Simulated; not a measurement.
# KMoP2O8, r2SCAN: a self-consistent calculation at fixed positions

Program: an electronic-structure code (development build), plane waves with its own PAW datasets. The cell is a known structure type with other elements put in, at an estimated volume. It was generated, and needn't be a real material.

## Input

Lengths are in Å, energies in eV and positions fractional. Keys for the starting density, mixing and convergence are left out.

```yaml
crystal:
  lattice:
    - [4.064115, 2.611259, 0.0]
    - [4.064115, -2.611259, 0.0]
    - [0.644477, 0.0, -7.710325]
  atoms:
    - { symbol: K, position: [0.0, 0.0, 0.0] }
    - { symbol: Mo, position: [0.0, 0.0, 0.5] }
    - { symbol: P, position: [0.6294, 0.6294, 0.7101] }
    - { symbol: P, position: [0.3706, 0.3706, 0.2899] }
    - { symbol: O, position: [0.2852, 0.7632, 0.6877] }
    - { symbol: O, position: [0.2368, 0.7148, 0.3123] }
    - { symbol: O, position: [0.7148, 0.2368, 0.3123] }
    - { symbol: O, position: [0.7632, 0.2852, 0.6877] }
    - { symbol: O, position: [0.7652, 0.7652, 0.5608] }
    - { symbol: O, position: [0.2348, 0.2348, 0.4392] }
    - { symbol: O, position: [0.6862, 0.6862, 0.8878] }
    - { symbol: O, position: [0.3138, 0.3138, 0.1122] }
kpoints:
  mp_grid: { grid: [4, 4, 3], shift: [0.5, 0.5, 0.0] }
magnetization:
  spin_polarized: false
scf:
  occupations: { method: cold, width: 0.185 }
  lower_state_search: "off"
hamiltonian:
  pseudopotentials: { kind: paw }
  xc: r2scan
basis:
  ecutwfc: 500
```

## Result

- Free energy: -12583.1421 eV per cell, -1048.5952 eV per atom (its zero depends on the PAW datasets)
- Energy extrapolated to zero smearing: -12583.1293 eV per cell
- Valence electrons: 81
- k-points at the start of the run: 16
- Spin: not polarised

Electrons near each atom are the smooth valence density's integral over a sphere (radii in Å: K 1.40, Mo 1.40, P 1.39, O 0.95). The spheres may overlap, only waves up to 11 Å⁻¹ are summed, and the values aren't ionic charges.

| Atom | Electrons |
|---|---|
| K 1 | 7.84 |
| Mo 2 | 13.07 |
| P 3 | 10.14 |
| P 4 | 10.14 |
| O 5 | 5.96 |
| O 6 | 5.96 |
| O 7 | 5.96 |
| O 8 | 5.96 |
| O 9 | 5.99 |
| O 10 | 5.99 |
| O 11 | 5.90 |
| O 12 | 5.90 |

Long-wave Fourier components of the smooth valence density, as its integral over the cell times exp(-iG·r), in electrons:

| h k l | d, Å | Re | Im |
|---|---|---|---|
| 0 0 1 | 7.710 | -16.8 | 0.00 |
| 0 1 0 | 4.389 | 8.14 | 0.00 |
| 1 0 0 | 4.389 | 8.14 | 0.00 |
| 1 1 0 | 4.050 | 17.7 | 0.00 |
| 0 1 1 | 3.891 | -19.2 | 0.00 |
| 1 0 1 | 3.891 | -19.2 | 0.00 |
| 0 0 2 | 3.855 | 5.81 | 0.00 |
| 0 1 -1 | 3.743 | 7.52 | 0.00 |
| 1 0 -1 | 3.743 | 7.52 | 0.00 |
| 1 1 1 | 3.715 | 7.26 | 0.00 |
| 1 1 -1 | 3.469 | -19.3 | 0.00 |
| 0 1 2 | 2.964 | 14.0 | 0.00 |
| 1 0 2 | 2.964 | 14.0 | 0.00 |
| 1 1 2 | 2.916 | -4.42 | 0.00 |

This state isn't known to be the ground state.
